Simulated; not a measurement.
# SrS, PBE: a self-consistent calculation at fixed positions

Program: an electronic-structure code (development build), plane waves with its own PAW datasets. The cell is a known structure type with other elements put in, at an estimated volume. It was generated, and needn't be a real material.

## Input

Lengths are in Å, energies in eV and positions fractional. Keys for the starting density, mixing and convergence are left out.

```yaml
crystal:
  lattice:
    - [0.0, 3.066858, 3.066858]
    - [3.066858, 0.0, 3.066858]
    - [3.066858, 3.066858, 0.0]
  atoms:
    - { symbol: Sr, position: [0.0, 0.0, 0.0] }
    - { symbol: S, position: [0.5, 0.5, 0.5] }
kpoints:
  mp_grid: { grid: [5, 5, 5], shift: [0.0, 0.0, 0.0] }
magnetization:
  spin_polarized: false
scf:
  occupations: { method: gaussian, width: 0.0943 }
  lower_state_search: "off"
hamiltonian:
  pseudopotentials: { kind: paw }
  xc: pbe
basis:
  ecutwfc: 420
```

## Result

- Free energy: -4450.6019 eV per cell, -2225.3009 eV per atom (its zero depends on the PAW datasets)
- Energy extrapolated to zero smearing: -4450.6019 eV per cell
- Valence electrons: 16
- k-points at the start of the run: 10
- Spin: not polarised

Electrons near each atom are the smooth valence density's integral over a sphere (radii in Å: Sr 1.40, S 1.32). The spheres may overlap, only waves up to 11 Å⁻¹ are summed, and the values aren't ionic charges.

| Atom | Electrons |
|---|---|
| Sr 1 | 8.01 |
| S 2 | 5.34 |

Long-wave Fourier components of the smooth valence density, as its integral over the cell times exp(-iG·r), in electrons:

| h k l | d, Å | Re | Im |
|---|---|---|---|
| 0 0 1 | 3.541 | 2.04 | 0.00 |
| 0 1 0 | 3.541 | 2.04 | 0.00 |
| 1 0 0 | 3.541 | 2.04 | 0.00 |
| 1 1 1 | 3.541 | 2.04 | 0.00 |
| 0 1 1 | 3.067 | 7.58 | 0.00 |
| 1 0 1 | 3.067 | 7.58 | 0.00 |
| 1 1 0 | 3.067 | 7.58 | 0.00 |
| 0 1 -1 | 2.169 | 3.87 | 0.00 |
| 1 0 -1 | 2.169 | 3.87 | 0.00 |
| 1 1 2 | 2.169 | 3.87 | 0.00 |
| 1 2 1 | 2.169 | 3.87 | 0.00 |
| 1 -1 0 | 2.169 | 3.87 | 0.00 |
| 2 1 1 | 2.169 | 3.87 | 0.00 |
| 0 1 2 | 1.849 | 1.44 | 0.00 |

This state isn't known to be the ground state.
